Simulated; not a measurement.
# VCl3Sr, r2SCAN: a self-consistent calculation at fixed positions

Program: an electronic-structure code (development build), plane waves with its own PAW datasets. The cell is a known structure type with other elements put in, then strained and with its atoms displaced. It was generated, and needn't be a real material.

## Input

Lengths are in Å, energies in eV and positions fractional. Keys for the starting density, mixing and convergence are left out.

```yaml
crystal:
  lattice:
    - [4.700803, 0.023655, -0.000642]
    - [0.023655, 4.76103, -0.008095]
    - [-0.000642, -0.008095, 4.730446]
  atoms:
    - { symbol: V, position: [0.436157, 0.483011, 0.481679] }
    - { symbol: Cl, position: [0.484517, 0.472458, 0.001674] }
    - { symbol: Cl, position: [0.95888, 0.436578, 0.467845] }
    - { symbol: Cl, position: [0.481369, 0.924608, 0.480893] }
    - { symbol: Sr, position: [0.978679, 0.004523, 0.026571] }
kpoints:
  mp_grid: { grid: [4, 4, 4], shift: [0.0, 0.5, 0.5] }
magnetization:
  spin_polarized: false
scf:
  occupations: { method: fermi_dirac }
  lower_state_search: "off"
hamiltonian:
  pseudopotentials: { kind: paw }
  xc: r2scan
basis:
  ecutwfc: 500
```

## Result

- Free energy: -9729.0768 eV per cell, -1945.8154 eV per atom (its zero depends on the PAW datasets)
- Energy extrapolated to zero smearing: -9728.9710 eV per cell
- Valence electrons: 44
- k-points at the start of the run: 32
- Spin: not polarised

Electrons near each atom are the smooth valence density's integral over a sphere (radii in Å: V 1.40, Cl 1.28, Sr 1.40). The spheres may overlap, only waves up to 11 Å⁻¹ are summed, and the values aren't ionic charges.

| Atom | Electrons |
|---|---|
| V 1 | 12.68 |
| Cl 2 | 6.39 |
| Cl 3 | 6.41 |
| Cl 4 | 6.45 |
| Sr 5 | 7.93 |

Long-wave Fourier components of the smooth valence density, as its integral over the cell times exp(-iG·r), in electrons:

| h k l | d, Å | Re | Im |
|---|---|---|---|
| 0 1 0 | 4.761 | -9.30 | -1.93 |
| 0 0 1 | 4.730 | -9.14 | -4.17 |
| 1 0 0 | 4.701 | -8.58 | -3.06 |
| 1 1 0 | 3.362 | 10.4 | 1.26 |
| 0 1 -1 | 3.361 | 10.4 | -0.76 |
| 0 1 1 | 3.350 | 9.86 | 0.29 |
| 1 0 -1 | 3.335 | 9.55 | 3.44 |
| 1 0 1 | 3.334 | 9.26 | 3.10 |
| 1 -1 0 | 3.328 | 9.91 | 5.21 |
| 1 1 -1 | 2.744 | 5.11 | 1.71 |
| 1 1 1 | 2.737 | 4.95 | 0.25 |
| 1 -1 1 | 2.725 | 5.91 | -4.03 |
| 1 -1 -1 | 2.719 | 4.67 | -2.75 |
| 0 2 0 | 2.380 | 15.2 | 5.53 |

This state isn't known to be the ground state.
